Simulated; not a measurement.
# Be2Si2, PBE: a self-consistent calculation at fixed positions

Program: an electronic-structure code (development build), plane waves with its own PAW datasets. The cell is a known structure type with other elements put in, at an estimated volume. It was generated, and needn't be a real material.

## Input

Lengths are in Å, energies in eV and positions fractional. Keys for the starting density, mixing and convergence are left out.

```yaml
crystal:
  lattice:
    - [3.305097, 0.0, 0.0]
    - [1.652548, -4.70385, 0.0]
    - [0.0, 0.0, -3.305255]
  atoms:
    - { symbol: Be, position: [0.34572, 0.30856, 0.75] }
    - { symbol: Be, position: [0.65428, 0.69144, 0.25] }
    - { symbol: Si, position: [0.05794, 0.88412, 0.75] }
    - { symbol: Si, position: [0.94206, 0.11588, 0.25] }
kpoints:
  mp_grid: { grid: [6, 4, 5], shift: [0.5, 0.0, 0.5] }
magnetization:
  spin_polarized: false
scf:
  occupations: { method: gaussian, width: 0.0164 }
  lower_state_search: "off"
hamiltonian:
  pseudopotentials: { kind: paw }
  xc: pbe
basis:
  ecutwfc: 420
```

## Result

- Free energy: -1452.6581 eV per cell, -363.1645 eV per atom (its zero depends on the PAW datasets)
- Energy extrapolated to zero smearing: -1452.6579 eV per cell
- Valence electrons: 12
- k-points at the start of the run: 36
- Spin: not polarised

Electrons near each atom are the smooth valence density's integral over a sphere (radii in Å: Be 1.31, Si 1.40). The spheres may overlap, only waves up to 11 Å⁻¹ are summed, and the values aren't ionic charges.

| Atom | Electrons |
|---|---|
| Be 1 | 1.68 |
| Be 2 | 1.68 |
| Si 3 | 4.19 |
| Si 4 | 4.19 |

Long-wave Fourier components of the smooth valence density, as its integral over the cell times exp(-iG·r), in electrons:

| h k l | d, Å | Re | Im |
|---|---|---|---|
| 0 1 0 | 4.704 | 2.79 | 0.00 |
| 1 1 0 | 3.118 | 1.69 | 0.00 |
| 1 0 0 | 3.118 | 1.69 | 0.00 |
| 0 1 1 | 2.704 | -0.36 | 0.00 |
| 0 1 -1 | 2.704 | 0.36 | 0.00 |
| 1 2 0 | 2.275 | 0.66 | 0.00 |
| 1 -1 0 | 2.275 | 0.67 | 0.00 |
| 1 1 1 | 2.268 | -0.34 | 0.00 |
| 1 1 -1 | 2.268 | 0.34 | 0.00 |
| 1 0 1 | 2.268 | 0.34 | 0.00 |
| 1 0 -1 | 2.268 | -0.34 | 0.00 |
| 0 2 1 | 1.916 | 0.24 | 0.00 |
| 0 2 -1 | 1.916 | -0.24 | 0.00 |
| 1 2 1 | 1.874 | 0.09 | 0.00 |

This state isn't known to be the ground state.
